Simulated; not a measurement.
# Sb, LDA: a self-consistent calculation at fixed positions

Program: an electronic-structure code (development build), plane waves with its own PAW datasets. The cell is a known structure type with other elements put in, then strained and with its atoms displaced. It was generated, and needn't be a real material.

## Input

Lengths are in Å, energies in eV and positions fractional. Keys for the starting density, mixing and convergence are left out.

```yaml
crystal:
  lattice:
    - [-1.929797, 1.933251, 1.957816]
    - [1.937328, -1.849677, 1.881772]
    - [1.927868, 1.847747, -1.874241]
  atoms:
    - { symbol: Sb, position: [0.019799, 0.969208, 0.044085] }
kpoints:
  mp_grid: { grid: [6, 7, 7], shift: [0.0, 0.0, 0.0] }
magnetization:
  spin_polarized: false
scf:
  occupations: { method: tetrahedron }
  lower_state_search: "off"
hamiltonian:
  pseudopotentials: { kind: paw }
  xc: lda
basis:
  ecutwfc: 420
```

## Result

- Free energy: -6335.5591 eV per cell, -6335.5591 eV per atom (its zero depends on the PAW datasets)
- Valence electrons: 15
- k-points at the start of the run: 148
- Spin: not polarised

Electrons near each atom are the smooth valence density's integral over a sphere (radii in Å: Sb 1.40). The spheres may overlap, only waves up to 11 Å⁻¹ are summed, and the values aren't ionic charges.

| Atom | Electrons |
|---|---|
| Sb 1 | 12.95 |

Long-wave Fourier components of the smooth valence density, as its integral over the cell times exp(-iG·r), in electrons:

| h k l | d, Å | Re | Im |
|---|---|---|---|
| 1 0 0 | 2.753 | 8.12 | -1.02 |
| 0 1 0 | 2.728 | 7.97 | 1.56 |
| 1 0 -1 | 2.718 | 8.00 | 1.23 |
| 1 -1 0 | 2.703 | 7.65 | -2.52 |
| 0 0 1 | 2.700 | 7.74 | -2.20 |
| 0 1 -1 | 2.635 | 7.01 | 3.56 |
| 1 -1 -1 | 1.933 | 5.57 | -0.23 |
| 1 1 -1 | 1.918 | 5.21 | 1.88 |
| 1 -1 1 | 1.889 | 4.50 | -3.05 |
| 1 1 0 | 1.590 | 4.30 | 0.30 |
| 2 0 -1 | 1.586 | 4.29 | 0.12 |
| 0 1 1 | 1.583 | 4.26 | -0.36 |
| 2 -1 -1 | 1.580 | 4.21 | -0.70 |
| 1 0 1 | 1.576 | 3.91 | -1.66 |

This state isn't known to be the ground state.
